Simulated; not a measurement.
# Ag4Se6Si2, r2SCAN: a self-consistent calculation at fixed positions

Program: an electronic-structure code (development build), plane waves with its own PAW datasets. The cell is a known structure type with other elements put in, then strained and with its atoms displaced. It was generated, and needn't be a real material.

## Input

Lengths are in Å, energies in eV and positions fractional. Keys for the starting density, mixing and convergence are left out.

```yaml
crystal:
  lattice:
    - [5.927724, 3.560725, -4.1e-05]
    - [5.917443, -3.543601, 0.000977]
    - [-0.000503, 0.000912, -6.379552]
  atoms:
    - { symbol: Ag, position: [0.006485, 0.309229, 0.01867] }
    - { symbol: Ag, position: [0.003395, 0.690437, 0.526395] }
    - { symbol: Ag, position: [0.691439, 0.993829, 0.017688] }
    - { symbol: Ag, position: [0.30751, 0.99977, 0.511861] }
    - { symbol: Se, position: [0.319093, 0.678289, 0.687672] }
    - { symbol: Se, position: [0.680069, 0.325254, 0.196576] }
    - { symbol: Se, position: [0.94984, 0.334627, 0.601438] }
    - { symbol: Se, position: [0.058712, 0.662746, 0.106593] }
    - { symbol: Se, position: [0.652176, 0.064036, 0.591014] }
    - { symbol: Se, position: [0.334669, 0.945835, 0.098402] }
    - { symbol: Si, position: [0.405665, 0.598529, 0.055182] }
    - { symbol: Si, position: [0.5969, 0.410433, 0.554154] }
kpoints:
  mp_grid: { grid: [3, 3, 3], shift: [0.5, 0.0, 0.5] }
magnetization:
  spin_polarized: false
scf:
  occupations: { method: fermi_dirac, width: 0.0297 }
  lower_state_search: "off"
hamiltonian:
  pseudopotentials: { kind: paw }
  xc: r2scan
basis:
  ecutwfc: 500
```

## Result

- Free energy: -64563.6831 eV per cell, -5380.3069 eV per atom (its zero depends on the PAW datasets)
- Energy extrapolated to zero smearing: -64563.6831 eV per cell
- Valence electrons: 180
- k-points at the start of the run: 14
- Spin: not polarised

Electrons near each atom are the smooth valence density's integral over a sphere (radii in Å: Ag 1.40, Se 1.40, Si 1.40). The spheres may overlap, only waves up to 11 Å⁻¹ are summed, and the values aren't ionic charges.

| Atom | Electrons |
|---|---|
| Ag 1 | 18.13 |
| Ag 2 | 18.14 |
| Ag 3 | 18.07 |
| Ag 4 | 18.15 |
| Se 5 | 15.50 |
| Se 6 | 15.43 |
| Se 7 | 15.24 |
| Se 8 | 15.25 |
| Se 9 | 15.24 |
| Se 10 | 15.28 |
| Si 11 | 3.85 |
| Si 12 | 3.89 |

Long-wave Fourier components of the smooth valence density, as its integral over the cell times exp(-iG·r), in electrons:

| h k l | d, Å | Re | Im |
|---|---|---|---|
| 0 0 1 | 6.380 | -1.36 | -1.04 |
| 1 0 0 | 6.100 | 16.7 | -2.47 |
| 0 1 0 | 6.085 | 16.2 | -0.02 |
| 1 1 0 | 5.923 | -2.73 | -0.29 |
| 1 0 1 | 4.409 | 7.00 | 10.1 |
| 1 0 -1 | 4.409 | -5.42 | 8.67 |
| 0 1 -1 | 4.404 | 6.12 | -7.39 |
| 0 1 1 | 4.402 | -5.87 | -9.05 |
| 1 1 -1 | 4.341 | -0.75 | -0.47 |
| 1 1 1 | 4.340 | -2.28 | -1.32 |
| 1 -1 0 | 3.552 | -71.6 | -0.45 |
| 2 1 0 | 3.455 | -55.9 | -0.78 |
| 1 2 0 | 3.447 | -57.6 | 0.59 |
| 0 0 2 | 3.190 | 50.4 | -71.6 |

This state isn't known to be the ground state.
